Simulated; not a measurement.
# CrO2H, r2SCAN with spin-orbit coupling: a self-consistent calculation at fixed positions

Program: an electronic-structure code (development build), plane waves with its own PAW datasets. The cell is strained, with displaced atoms. It was generated, and needn't be a real material.

## Input

Lengths are in Å, energies in eV and positions fractional. Keys for the starting density, mixing and convergence are left out.

```yaml
crystal:
  lattice:
    - [3.018727, 0.076081, 0.029493]
    - [-1.443475, 2.466111, -0.040044]
    - [-1.443278, 0.752973, 4.453775]
  atoms:
    - { symbol: Cr, position: [0.999062, 0.97145, 0.998547], spin: 3, spin_axis: [-0.30436, 0.15879, 0.93923] }
    - { symbol: O, position: [0.587811, 0.382384, 0.826089] }
    - { symbol: O, position: [0.448937, 0.578287, 0.297556] }
    - { symbol: H, position: [0.50636, 0.521984, 0.475284] }
kpoints:
  mp_grid: { grid: [7, 7, 4], shift: [0.0, 0.5, 0.0] }
magnetization:
  noncollinear: true
  spin_orbit: true
scf:
  occupations: { method: fermi_dirac, width: 0.1227 }
hamiltonian:
  pseudopotentials: { kind: paw_fr }
  xc: r2scan
basis:
  ecutwfc: 500
```

## Result

- Free energy: -4535.0926 eV per cell, -1133.7732 eV per atom (its zero depends on the PAW datasets)
- Energy extrapolated to zero smearing: -4535.0925 eV per cell
- Valence electrons: 27
- k-points at the start of the run: 196
- Spin: spinor wavefunctions
- Total spin moment of the cell: about (-0.9, 0.5, 2.8) μB

Electrons near each atom are the smooth valence density's integral over a sphere (radii in Å: Cr 1.40, O 0.95, H 0.66). The spheres may overlap, only waves up to 11 Å⁻¹ are summed, and the values aren't ionic charges. The spin moments are the program's own, under a smooth weight round each atom that overlaps its neighbours', so an atom can show some of a neighbour's spin and they needn't add up to the total.

| Atom | Electrons | Spin moment (x, y, z), μB |
|---|---|---|
| Cr 1 | 14.21 | -0.79, 0.41, 2.44 |
| O 2 | 5.90 | -0.18, 0.10, 0.57 |
| O 3 | 6.07 | -0.06, 0.03, 0.19 |
| H 4 | 1.66 | -0.02, 0.01, 0.07 |

Long-wave Fourier components of the smooth valence density, as the integral over the cell of the density times exp(-iG·r), in electrons:

| h k l | d, Å | Re | Im |
|---|---|---|---|
| 0 0 1 | 4.476 | 11.4 | -0.44 |
| 1 0 0 | 2.597 | 0.59 | 0.94 |
| 1 -1 -1 | 2.469 | 1.17 | -2.42 |
| 0 1 0 | 2.468 | 1.20 | 0.70 |
| 1 0 -1 | 2.454 | 11.0 | 0.60 |
| 1 -1 0 | 2.385 | 11.8 | -2.20 |
| 0 1 1 | 2.328 | 11.5 | 0.47 |
| 0 0 2 | 2.238 | 2.79 | 5.22 |
| 1 0 1 | 2.084 | 4.48 | 1.80 |
| 0 1 -1 | 2.026 | 3.48 | -1.00 |
| 1 -1 -2 | 1.992 | 3.47 | -3.43 |
| 1 0 -2 | 1.877 | 10.2 | 3.41 |
| 1 -1 1 | 1.865 | 9.85 | -4.10 |
| 0 1 2 | 1.812 | 9.30 | -1.88 |

This state isn't known to be the ground state.
